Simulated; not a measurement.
# ErSiIr3, PBE: a self-consistent calculation at fixed positions

Program: an electronic-structure code (development build), plane waves with its own PAW datasets. The cell is a known structure type with other elements put in, then strained and with its atoms displaced. It was generated, and needn't be a real material.

## Input

Lengths are in Å, energies in eV and positions fractional. Keys for the starting density, mixing and convergence are left out.

```yaml
crystal:
  lattice:
    - [4.345058, 0.075656, -0.005046]
    - [0.075656, 4.417727, 0.06106]
    - [-0.005046, 0.06106, 4.527292]
  atoms:
    - { symbol: Er, position: [0.00608, 0.995627, 0.99989] }
    - { symbol: Si, position: [0.508803, 0.500024, 0.49814] }
    - { symbol: Ir, position: [0.987204, 0.515293, 0.507037] }
    - { symbol: Ir, position: [0.496486, 0.990869, 0.492377] }
    - { symbol: Ir, position: [0.495521, 0.497586, 0.01046] }
kpoints:
  mp_grid: { grid: [4, 4, 4], shift: [0.0, 0.0, 0.5] }
magnetization:
  spin_polarized: false
scf:
  occupations: { method: fermi_dirac }
  lower_state_search: "off"
hamiltonian:
  pseudopotentials: { kind: paw }
  xc: pbe
basis:
  ecutwfc: 420
```

## Result

- Free energy: -48528.1558 eV per cell, -9705.6312 eV per atom (its zero depends on the PAW datasets)
- Energy extrapolated to zero smearing: -48527.8091 eV per cell
- Valence electrons: 77
- k-points at the start of the run: 32
- Spin: not polarised

Electrons near each atom are the smooth valence density's integral over a sphere (radii in Å: Er 1.40, Si 1.40, Ir 1.40). The spheres may overlap, only waves up to 11 Å⁻¹ are summed, and the values aren't ionic charges.

| Atom | Electrons |
|---|---|
| Er 1 | 19.95 |
| Si 2 | 5.66 |
| Ir 3 | 16.19 |
| Ir 4 | 16.13 |
| Ir 5 | 16.06 |

Long-wave Fourier components of the smooth valence density, as its integral over the cell times exp(-iG·r), in electrons:

| h k l | d, Å | Re | Im |
|---|---|---|---|
| 0 0 1 | 4.526 | 2.25 | -0.95 |
| 0 1 0 | 4.415 | 2.34 | 2.32 |
| 1 0 0 | 4.343 | 2.31 | -0.14 |
| 0 1 1 | 3.204 | 5.78 | -1.62 |
| 1 1 0 | 3.151 | 5.78 | -0.49 |
| 1 0 -1 | 3.138 | 5.85 | -3.26 |
| 1 0 1 | 3.129 | 5.71 | 0.10 |
| 0 1 -1 | 3.118 | 5.74 | -1.12 |
| 1 -1 0 | 3.044 | 5.77 | -2.34 |
| 1 1 1 | 2.607 | 37.9 | 0.31 |
| 1 1 -1 | 2.565 | 37.3 | 1.38 |
| 1 -1 -1 | 2.551 | 36.8 | 1.00 |
| 1 -1 1 | 2.502 | 36.2 | -0.06 |
| 0 0 2 | 2.263 | 32.8 | -0.85 |

This state isn't known to be the ground state.
